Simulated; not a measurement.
# Fe14, PBE: a self-consistent calculation at fixed positions

Program: an electronic-structure code (development build), plane waves with its own PAW datasets. The cell is a known structure type with other elements put in, then strained and with its atoms displaced. It was generated, and needn't be a real material.

## Input

Lengths are in Å, energies in eV and positions fractional. Keys for the starting density, mixing and convergence are left out.

```yaml
crystal:
  lattice:
    - [0.018959, -0.094731, 4.182524]
    - [4.244152, -4.264875, 2.202829]
    - [4.079043, 4.118725, -2.165619]
  atoms:
    - { symbol: Fe, position: [0.098084, 0.127134, 0.31684] }
    - { symbol: Fe, position: [0.180769, 0.69719, 0.110623] }
    - { symbol: Fe, position: [0.884522, 0.910353, 0.688238] }
    - { symbol: Fe, position: [0.764501, 0.324243, 0.886591] }
    - { symbol: Fe, position: [0.399077, 0.314975, 0.114687] }
    - { symbol: Fe, position: [0.296413, 0.100973, 0.689006] }
    - { symbol: Fe, position: [0.610552, 0.677078, 0.906126] }
    - { symbol: Fe, position: [0.727222, 0.887382, 0.309429] }
    - { symbol: Fe, position: [0.922577, 0.481873, 0.331611] }
    - { symbol: Fe, position: [0.413293, 0.695864, 0.486201] }
    - { symbol: Fe, position: [0.077843, 0.495119, 0.696154] }
    - { symbol: Fe, position: [0.608205, 0.300171, 0.49919] }
    - { symbol: Fe, position: [0.242659, 0.013544, 0.004255] }
    - { symbol: Fe, position: [0.76841, 0.997781, 0.021938] }
kpoints:
  mp_grid: { grid: [5, 3, 3], shift: [0.0, 0.0, 0.5] }
magnetization:
  spin_polarized: false
scf:
  occupations: { method: cold, width: 0.2173 }
  lower_state_search: "off"
hamiltonian:
  pseudopotentials: { kind: paw }
  xc: pbe
basis:
  ecutwfc: 420
```

## Result

- Free energy: -62718.2337 eV per cell, -4479.8738 eV per atom (its zero depends on the PAW datasets)
- Energy extrapolated to zero smearing: -62718.2246 eV per cell
- Valence electrons: 224
- k-points at the start of the run: 23
- Spin: not polarised

Electrons near each atom are the smooth valence density's integral over a sphere (radii in Å: Fe 1.40). The spheres may overlap, only waves up to 11 Å⁻¹ are summed, and the values aren't ionic charges.

| Atom | Electrons |
|---|---|
| Fe 1 | 16.81 |
| Fe 2 | 16.70 |
| Fe 3 | 16.45 |
| Fe 4 | 16.55 |
| Fe 5 | 16.51 |
| Fe 6 | 16.56 |
| Fe 7 | 16.40 |
| Fe 8 | 16.64 |
| Fe 9 | 16.41 |
| Fe 10 | 16.13 |
| Fe 11 | 16.23 |
| Fe 12 | 16.31 |
| Fe 13 | 17.70 |
| Fe 14 | 18.00 |

Long-wave Fourier components of the smooth valence density, as its integral over the cell times exp(-iG·r), in electrons:

| h k l | d, Å | Re | Im |
|---|---|---|---|
| 0 1 0 | 5.973 | 12.4 | -4.63 |
| 0 0 1 | 5.768 | 10.9 | -3.84 |
| 0 1 1 | 4.160 | 14.7 | 1.21 |
| 0 1 -1 | 4.139 | 12.1 | 3.75 |
| 1 1 -1 | 3.800 | -1.45 | 3.99 |
| 1 1 0 | 3.746 | -0.69 | -0.23 |
| 1 0 -1 | 3.723 | 1.89 | 1.20 |
| 1 0 0 | 3.665 | 4.67 | 4.53 |
| 0 2 0 | 2.987 | 6.37 | 1.89 |
| 0 0 2 | 2.884 | 7.31 | 0.59 |
| 1 2 -1 | 2.858 | 0.73 | -6.21 |
| 1 2 0 | 2.838 | -4.88 | 3.95 |
| 1 1 -2 | 2.802 | -10.5 | -5.72 |
| 1 0 -2 | 2.774 | 2.30 | 2.86 |

This state isn't known to be the ground state.
